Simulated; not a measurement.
# ZnAl2Se4, a composed functional: a self-consistent calculation at fixed positions

Program: an electronic-structure code (development build), plane waves with its own PAW datasets. The cell is strained, with displaced atoms. It was generated, and needn't be a real material.

## Input

Lengths are in Å, energies in eV and positions fractional. Keys for the starting density, mixing and convergence are left out.

```yaml
crystal:
  lattice:
    - [-0.212343, 5.757161, 0.097826]
    - [5.577342, -0.212343, 0.064218]
    - [2.6189, 2.675524, -5.453194]
  atoms:
    - { symbol: Zn, position: [0.994854, 0.991927, 0.994286] }
    - { symbol: Al, position: [0.73483, 0.236296, 0.514173] }
    - { symbol: Se, position: [0.37263, 0.367228, 0.73789] }
    - { symbol: Se, position: [0.636345, 0.119034, 0.242896] }
    - { symbol: Se, position: [0.915275, 0.86439, 0.753153] }
    - { symbol: Se, position: [0.033846, 0.646292, 0.276624] }
    - { symbol: Al, position: [0.499179, 0.543541, 0.941798] }
kpoints:
  mp_grid: { grid: [4, 4, 3], shift: [0.5, 0.5, 0.5] }
magnetization:
  spin_polarized: false
scf:
  occupations: { method: fermi_dirac }
  lower_state_search: "off"
hamiltonian:
  pseudopotentials: { kind: paw }
  xc: { exchange: r2scan, correlation: pbe }
basis:
  ecutwfc: 500
```

## Result

- Free energy: -26321.1023 eV per cell, -3760.1575 eV per atom (its zero depends on the PAW datasets)
- Energy extrapolated to zero smearing: -26321.1023 eV per cell
- Valence electrons: 82
- k-points at the start of the run: 24
- Spin: not polarised

Electrons near each atom are the smooth valence density's integral over a sphere (radii in Å: Zn 1.40, Al 1.40, Se 1.40). The spheres may overlap, only waves up to 11 Å⁻¹ are summed, and the values aren't ionic charges.

| Atom | Electrons |
|---|---|
| Zn 1 | 11.79 |
| Al 2 | 2.18 |
| Se 3 | 15.29 |
| Se 4 | 15.13 |
| Se 5 | 15.25 |
| Se 6 | 15.22 |
| Al 7 | 1.92 |

Long-wave Fourier components of the smooth valence density, as its integral over the cell times exp(-iG·r), in electrons:

| h k l | d, Å | Re | Im |
|---|---|---|---|
| 0 0 1 | 5.530 | 7.82 | 1.05 |
| 1 0 0 | 5.173 | 15.5 | 6.58 |
| 1 0 1 | 5.023 | 17.6 | -1.37 |
| 0 1 0 | 5.021 | 10.5 | 1.20 |
| 0 1 1 | 4.922 | 12.7 | -1.15 |
| 1 -1 0 | 4.156 | 12.0 | -11.4 |
| 1 1 1 | 3.853 | 9.05 | 5.44 |
| 1 -1 -1 | 3.334 | 12.6 | -42.4 |
| 1 -1 1 | 3.311 | 8.12 | 44.7 |
| 1 1 0 | 3.225 | 6.67 | 45.1 |
| 1 0 -1 | 3.154 | -1.54 | 2.92 |
| 0 1 -1 | 3.109 | 9.31 | 1.40 |
| 1 1 2 | 3.102 | 11.0 | -42.5 |
| 1 0 2 | 3.053 | 3.40 | 2.72 |

This state isn't known to be the ground state.
